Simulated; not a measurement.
# K3Sb, r2SCAN: a self-consistent calculation at fixed positions

Program: an electronic-structure code (development build), plane waves with its own PAW datasets. The cell matches entry 1539468 of the Crystallography Open Database, at 1.043 times its volume per atom.

## Input

Lengths are in Å, energies in eV and positions fractional. Keys for the starting density, mixing and convergence are left out.

```yaml
crystal:
  lattice:
    - [0.0, 4.306241, 4.306241]
    - [4.306241, 0.0, 4.306241]
    - [4.306241, 4.306241, 0.0]
  atoms:
    - { symbol: K, position: [0.5, 0.5, 0.5] }
    - { symbol: K, position: [0.75, 0.75, 0.75] }
    - { symbol: Sb, position: [0.0, 0.0, 0.0] }
    - { symbol: K, position: [0.25, 0.25, 0.25] }
kpoints:
  mp_grid: { grid: [4, 4, 4], shift: [0.0, 0.0, 0.0] }
magnetization:
  spin_polarized: false
scf:
  occupations: { method: fermi_dirac }
  lower_state_search: "off"
hamiltonian:
  pseudopotentials: { kind: paw }
  xc: r2scan
basis:
  ecutwfc: 500
```

## Result

- Free energy: -11128.7085 eV per cell, -2782.1771 eV per atom (its zero depends on the PAW datasets)
- Energy extrapolated to zero smearing: -11128.7080 eV per cell
- Valence electrons: 42
- k-points at the start of the run: 8
- Spin: not polarised

Electrons near each atom are the smooth valence density's integral over a sphere (radii in Å: K 1.40, Sb 1.40). The spheres may overlap, only waves up to 11 Å⁻¹ are summed, and the values aren't ionic charges.

| Atom | Electrons |
|---|---|
| K 1 | 7.80 |
| K 2 | 7.84 |
| Sb 3 | 13.06 |
| K 4 | 7.84 |

Long-wave Fourier components of the smooth valence density, as its integral over the cell times exp(-iG·r), in electrons:

| h k l | d, Å | Re | Im |
|---|---|---|---|
| 0 0 1 | 4.972 | 5.54 | 0.00 |
| 0 1 0 | 4.972 | 5.54 | 0.00 |
| 1 0 0 | 4.972 | 5.54 | 0.00 |
| 1 1 1 | 4.972 | 5.54 | 0.00 |
| 0 1 1 | 4.306 | 4.98 | 0.00 |
| 1 0 1 | 4.306 | 4.98 | 0.00 |
| 1 1 0 | 4.306 | 4.98 | 0.00 |
| 0 1 -1 | 3.045 | 24.2 | 0.00 |
| 1 0 -1 | 3.045 | 24.2 | 0.00 |
| 1 1 2 | 3.045 | 24.2 | 0.00 |
| 1 2 1 | 3.045 | 24.2 | 0.00 |
| 1 -1 0 | 3.045 | 24.2 | 0.00 |
| 2 1 1 | 3.045 | 24.2 | 0.00 |
| 0 1 2 | 2.597 | 3.23 | 0.00 |

This state isn't known to be the ground state.
